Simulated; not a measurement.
# O6La2V2, r2SCAN: a self-consistent calculation at fixed positions

Program: an electronic-structure code (development build), plane waves with its own PAW datasets. The cell matches entry 4124856 of the Crystallography Open Database, at 1.028 times its volume per atom.

## Input

Lengths are in Å, energies in eV and positions fractional. Keys for the starting density, mixing and convergence are left out.

```yaml
crystal:
  lattice:
    - [3.94597968, 3.94597968, 0.0]
    - [0.0, 3.94597968, 3.94597968]
    - [3.94597968, 0.0, 3.94597968]
  atoms:
    - { symbol: O, position: [0.0, 0.5, 0.5] }
    - { symbol: O, position: [0.5, 0.0, 0.0] }
    - { symbol: O, position: [0.0, 0.5, 0.0] }
    - { symbol: O, position: [0.5, 0.0, 0.5] }
    - { symbol: O, position: [0.0, 0.0, 0.5] }
    - { symbol: O, position: [0.5, 0.5, 0.0] }
    - { symbol: La, position: [0.0, 0.0, 0.0] }
    - { symbol: La, position: [0.5, 0.5, 0.5] }
    - { symbol: V, position: [0.25, 0.25, 0.25], spin: 2.0 }
    - { symbol: V, position: [0.75, 0.75, 0.75], spin: 2.0 }
kpoints:
  mp_grid: { grid: [4, 4, 4], shift: [0.0, 0.0, 0.0] }
magnetization:
  spin_polarized: true
scf:
  occupations: { method: fermi_dirac }
hamiltonian:
  pseudopotentials: { kind: paw }
  xc: r2scan
basis:
  ecutwfc: 500
```

## Result

- Free energy: -21791.6121 eV per cell, -2179.1612 eV per atom (its zero depends on the PAW datasets)
- Energy extrapolated to zero smearing: -21791.5248 eV per cell
- Valence electrons: 84
- k-points at the start of the run: 8
- Spin: collinear
- Total spin moment of the cell: about 4.0 μB

Electrons near each atom are the smooth valence density's integral over a sphere (radii in Å: O 0.95, La 1.40, V 1.40). The spheres may overlap, only waves up to 11 Å⁻¹ are summed, and the values aren't ionic charges. The spin moments are the program's own, from other spheres that don't overlap.

| Atom | Electrons | Spin moment, μB |
|---|---|---|
| O 1 | 5.76 | 0.01 |
| O 2 | 5.76 | 0.01 |
| O 3 | 5.76 | 0.01 |
| O 4 | 5.76 | 0.01 |
| O 5 | 5.76 | 0.01 |
| O 6 | 5.76 | 0.01 |
| La 7 | 8.05 | 0.06 |
| La 8 | 8.05 | 0.06 |
| V 9 | 13.15 | 1.44 |
| V 10 | 13.15 | 1.44 |

Long-wave Fourier components of the smooth valence density, as the integral over the cell of the density times exp(-iG·r), in electrons:

| h k l | d, Å | Re | Im |
|---|---|---|---|
| 1 1 0 | 3.946 | -18.3 | 0.00 |
| 0 1 1 | 3.946 | -18.3 | 0.00 |
| 1 0 1 | 3.946 | -18.3 | 0.00 |
| 1 2 1 | 2.790 | 14.0 | 0.00 |
| 1 -1 0 | 2.790 | 14.0 | 0.00 |
| 0 1 -1 | 2.790 | 14.0 | 0.00 |
| 1 0 -1 | 2.790 | 14.0 | 0.00 |
| 2 1 1 | 2.790 | 14.0 | 0.00 |
| 1 1 2 | 2.790 | 14.0 | 0.00 |
| 0 2 0 | 2.278 | 12.8 | 0.00 |
| 2 0 0 | 2.278 | 12.8 | 0.00 |
| 2 2 2 | 2.278 | 12.8 | 0.00 |
| 0 0 2 | 2.278 | 12.8 | 0.00 |
| 2 2 0 | 1.973 | 31.8 | 0.00 |

This state isn't known to be the ground state.
